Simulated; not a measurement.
# Ca2Mg2F7, PBE: a self-consistent calculation at fixed positions

Program: an electronic-structure code (development build), plane waves with its own PAW datasets. The cell is a crystal's, with a point defect. It was generated, and needn't be a real material.

## Input

Lengths are in Å, energies in eV and positions fractional. Keys for the starting density, mixing and convergence are left out.

```yaml
crystal:
  lattice:
    - [3.821448, -0.019342, 0.018487]
    - [1.946312, -7.038729, 0.025993]
    - [-0.026474, 0.013036, -5.50624]
  atoms:
    - { symbol: Ca, position: [0.346767, 0.296108, 0.905714] }
    - { symbol: Ca, position: [0.610226, 0.697216, 0.428987] }
    - { symbol: Mg, position: [0.911769, 0.17005, 0.379236] }
    - { symbol: Mg, position: [0.084671, 0.837524, 0.947775] }
    - { symbol: F, position: [0.823831, 0.325577, 0.67244] }
    - { symbol: F, position: [0.135607, 0.693532, 0.191938] }
    - { symbol: F, position: [0.06133, 0.903431, 0.542237] }
    - { symbol: F, position: [0.948411, 0.07885, 0.056134] }
    - { symbol: F, position: [0.789089, 0.392719, 0.155134] }
    - { symbol: F, position: [0.174924, 0.576563, 0.769541] }
    - { symbol: F, position: [0.548354, 0.79602, 0.878351] }
kpoints:
  mp_grid: { grid: [5, 3, 3], shift: [0.0, 0.0, 0.5] }
magnetization:
  spin_polarized: false
scf:
  occupations: { method: fermi_dirac }
  lower_state_search: "off"
hamiltonian:
  pseudopotentials: { kind: paw }
  xc: pbe
basis:
  ecutwfc: 420
```

## Result

- Free energy: -13155.7778 eV per cell, -1195.9798 eV per atom (its zero depends on the PAW datasets)
- Energy extrapolated to zero smearing: -13155.7545 eV per cell
- Valence electrons: 89
- k-points at the start of the run: 23
- Spin: not polarised

Electrons near each atom are the smooth valence density's integral over a sphere (radii in Å: Ca 1.40, Mg 1.40, F 0.96). The spheres may overlap, only waves up to 11 Å⁻¹ are summed, and the values aren't ionic charges.

| Atom | Electrons |
|---|---|
| Ca 1 | 8.55 |
| Ca 2 | 8.37 |
| Mg 3 | 9.66 |
| Mg 4 | 11.18 |
| F 5 | 6.74 |
| F 6 | 6.83 |
| F 7 | 6.73 |
| F 8 | 6.81 |
| F 9 | 6.74 |
| F 10 | 6.75 |
| F 11 | 6.79 |

Long-wave Fourier components of the smooth valence density, as its integral over the cell times exp(-iG·r), in electrons:

| h k l | d, Å | Re | Im |
|---|---|---|---|
| 0 1 0 | 7.029 | 0.46 | 6.05 |
| 0 0 1 | 5.506 | 9.73 | 2.69 |
| 0 1 -1 | 4.344 | 2.36 | 3.78 |
| 0 1 1 | 4.325 | -2.20 | -1.84 |
| 1 1 0 | 3.697 | 24.6 | -4.84 |
| 1 0 0 | 3.678 | 20.8 | 1.63 |
| 0 2 0 | 3.514 | -20.6 | 5.64 |
| 1 1 -1 | 3.084 | 5.63 | 18.0 |
| 1 0 -1 | 3.070 | -9.02 | -3.70 |
| 1 1 1 | 3.054 | -8.12 | 3.01 |
| 1 0 1 | 3.047 | 9.04 | -15.9 |
| 1 2 0 | 2.976 | 4.24 | -4.11 |
| 0 2 -1 | 2.969 | 11.3 | 7.52 |
| 0 2 1 | 2.956 | -14.2 | 8.22 |

This state isn't known to be the ground state.
